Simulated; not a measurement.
# Hf4Au2, a composed functional: a self-consistent calculation at fixed positions

Program: an electronic-structure code (development build), plane waves with its own PAW datasets. The cell is strained, with displaced atoms. It was generated, and needn't be a real material.

## Input

Lengths are in Å, energies in eV and positions fractional. Keys for the starting density, mixing and convergence are left out.

```yaml
crystal:
  lattice:
    - [-0.005815, 6.479808, 0.004411]
    - [3.278283, -0.002907, -0.020053]
    - [1.673705, 1.614538, -6.00184]
  atoms:
    - { symbol: Hf, position: [0.175647, 0.337749, 0.331921] }
    - { symbol: Hf, position: [0.681016, 0.304408, 0.342494] }
    - { symbol: Hf, position: [0.345422, 0.666379, 0.652209] }
    - { symbol: Hf, position: [0.8504, 0.708734, 0.710618] }
    - { symbol: Au, position: [0.013616, 0.00723, 0.997257] }
    - { symbol: Au, position: [0.491564, 0.974246, 0.024523] }
kpoints:
  mp_grid: { grid: [2, 4, 2], shift: [0, 0, 0] }
magnetization:
  spin_polarized: false
scf:
  occupations: { method: fermi_dirac }
hamiltonian:
  pseudopotentials: { kind: paw }
  xc:
    exchange: pbe
    correlation: pbe
    exx: [{ coeff: 0.193, omega: 0.559 }, { coeff: 0.111 }]
basis:
  ecutwfc: 420
```

## Result

The hybrid ran on the mesh above. Its free energy and density were then corrected to a 3×6×3 mesh, by adding the change that a PBE run showed between the two meshes.

- Free energy: -89184.7432 eV per cell, -14864.1239 eV per atom (its zero depends on the PAW datasets)
- Valence electrons: 142
- k-points at the start of the run: 12
- Spin: not polarised

Electrons near each atom are the smooth valence density's integral over a sphere (radii in Å: Hf 1.40, Au 1.40). The spheres may overlap, only waves up to 11 Å⁻¹ are summed, and the values aren't ionic charges.

| Atom | Electrons |
|---|---|
| Hf 1 | 23.91 |
| Hf 2 | 23.87 |
| Hf 3 | 23.92 |
| Hf 4 | 23.87 |
| Au 5 | 17.98 |
| Au 6 | 17.92 |

Long-wave Fourier components of the smooth valence density, as its integral over the cell times exp(-iG·r), in electrons:

| h k l | d, Å | Re | Im |
|---|---|---|---|
| 1 0 0 | 6.257 | 1.24 | -2.42 |
| 0 0 1 | 5.993 | -10.0 | -0.41 |
| 1 0 1 | 5.029 | 1.42 | 6.91 |
| 1 0 -1 | 3.856 | 6.55 | -1.35 |
| 0 1 1 | 3.172 | -18.1 | 4.77 |
| 0 1 0 | 3.152 | -4.51 | 2.11 |
| 2 0 0 | 3.129 | -9.80 | 4.88 |
| 2 0 1 | 3.127 | -13.0 | 6.66 |
| 1 0 2 | 3.026 | -14.6 | 0.98 |
| 0 0 2 | 2.996 | -13.7 | 3.02 |
| 1 1 1 | 2.905 | -9.29 | -5.22 |
| 1 -1 0 | 2.902 | 0.20 | 5.48 |
| 1 -1 -1 | 2.759 | 0.89 | -13.5 |
| 1 1 0 | 2.736 | 1.22 | 3.87 |

This state isn't known to be the ground state.
